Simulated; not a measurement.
# C8Nd4, PBE: a self-consistent calculation at fixed positions

Program: an electronic-structure code (development build), plane waves with its own PAW datasets. The cell is strained, with displaced atoms. It was generated, and needn't be a real material.

## Input

Lengths are in Å, energies in eV and positions fractional. Keys for the starting density, mixing and convergence are left out.

```yaml
crystal:
  lattice:
    - [-1.829301, 5.842073, 2.86965]
    - [5.664923, -2.100602, 3.250307]
    - [1.735445, 2.006746, -3.032267]
  atoms:
    - { symbol: C, position: [0.179562, 0.17748, 0.583771] }
    - { symbol: C, position: [0.181152, 0.685281, 0.063801] }
    - { symbol: C, position: [0.698055, 0.167029, 0.129504] }
    - { symbol: C, position: [0.683974, 0.665624, 0.616798] }
    - { symbol: C, position: [0.337041, 0.311342, 0.460489] }
    - { symbol: C, position: [0.300085, 0.812669, 0.892037] }
    - { symbol: C, position: [0.786495, 0.301038, 0.916323] }
    - { symbol: C, position: [0.794648, 0.810874, 0.410305] }
    - { symbol: Nd, position: [0.995288, 0.008591, 0.961891] }
    - { symbol: Nd, position: [0.998074, 0.516557, 0.525106] }
    - { symbol: Nd, position: [0.517036, 0.016606, 0.517149] }
    - { symbol: Nd, position: [0.486467, 0.511594, 0.019414] }
kpoints:
  mp_grid: { grid: [3, 3, 5], shift: [0.0, 0.0, 0.0] }
magnetization:
  spin_polarized: false
scf:
  occupations: { method: fermi_dirac }
  lower_state_search: "off"
hamiltonian:
  pseudopotentials: { kind: paw }
  xc: pbe
basis:
  ecutwfc: 420
```

## Result

- Free energy: -31325.8558 eV per cell, -2610.4880 eV per atom (its zero depends on the PAW datasets)
- Energy extrapolated to zero smearing: -31324.9827 eV per cell
- Valence electrons: 88
- k-points at the start of the run: 23
- Spin: not polarised

Electrons near each atom are the smooth valence density's integral over a sphere (radii in Å: C 1.06, Nd 1.40). The spheres may overlap, only waves up to 11 Å⁻¹ are summed, and the values aren't ionic charges.

| Atom | Electrons |
|---|---|
| C 1 | 4.16 |
| C 2 | 4.25 |
| C 3 | 4.16 |
| C 4 | 3.97 |
| C 5 | 4.12 |
| C 6 | 4.22 |
| C 7 | 4.06 |
| C 8 | 3.92 |
| Nd 9 | 11.65 |
| Nd 10 | 11.57 |
| Nd 11 | 11.70 |
| Nd 12 | 11.65 |

Long-wave Fourier components of the smooth valence density, as its integral over the cell times exp(-iG·r), in electrons:

| h k l | d, Å | Re | Im |
|---|---|---|---|
| 0 1 0 | 6.486 | 0.40 | 0.20 |
| 1 0 0 | 6.468 | -0.62 | 1.45 |
| 1 -1 0 | 5.440 | -0.10 | 0.71 |
| 1 1 0 | 4.030 | 1.37 | 3.03 |
| 0 0 1 | 3.976 | -0.72 | 4.61 |
| 0 1 -1 | 3.664 | 0.36 | -0.07 |
| 1 0 -1 | 3.469 | -0.62 | -4.15 |
| 1 -1 1 | 3.360 | 12.8 | 2.87 |
| 1 -2 0 | 3.311 | -0.67 | 1.13 |
| 1 0 1 | 3.311 | 2.09 | 1.62 |
| 2 -1 0 | 3.304 | -1.32 | -2.26 |
| 0 2 0 | 3.243 | 15.2 | -6.24 |
| 2 0 0 | 3.234 | 13.8 | -0.82 |
| 0 1 1 | 3.169 | -0.56 | 2.53 |

This state isn't known to be the ground state.
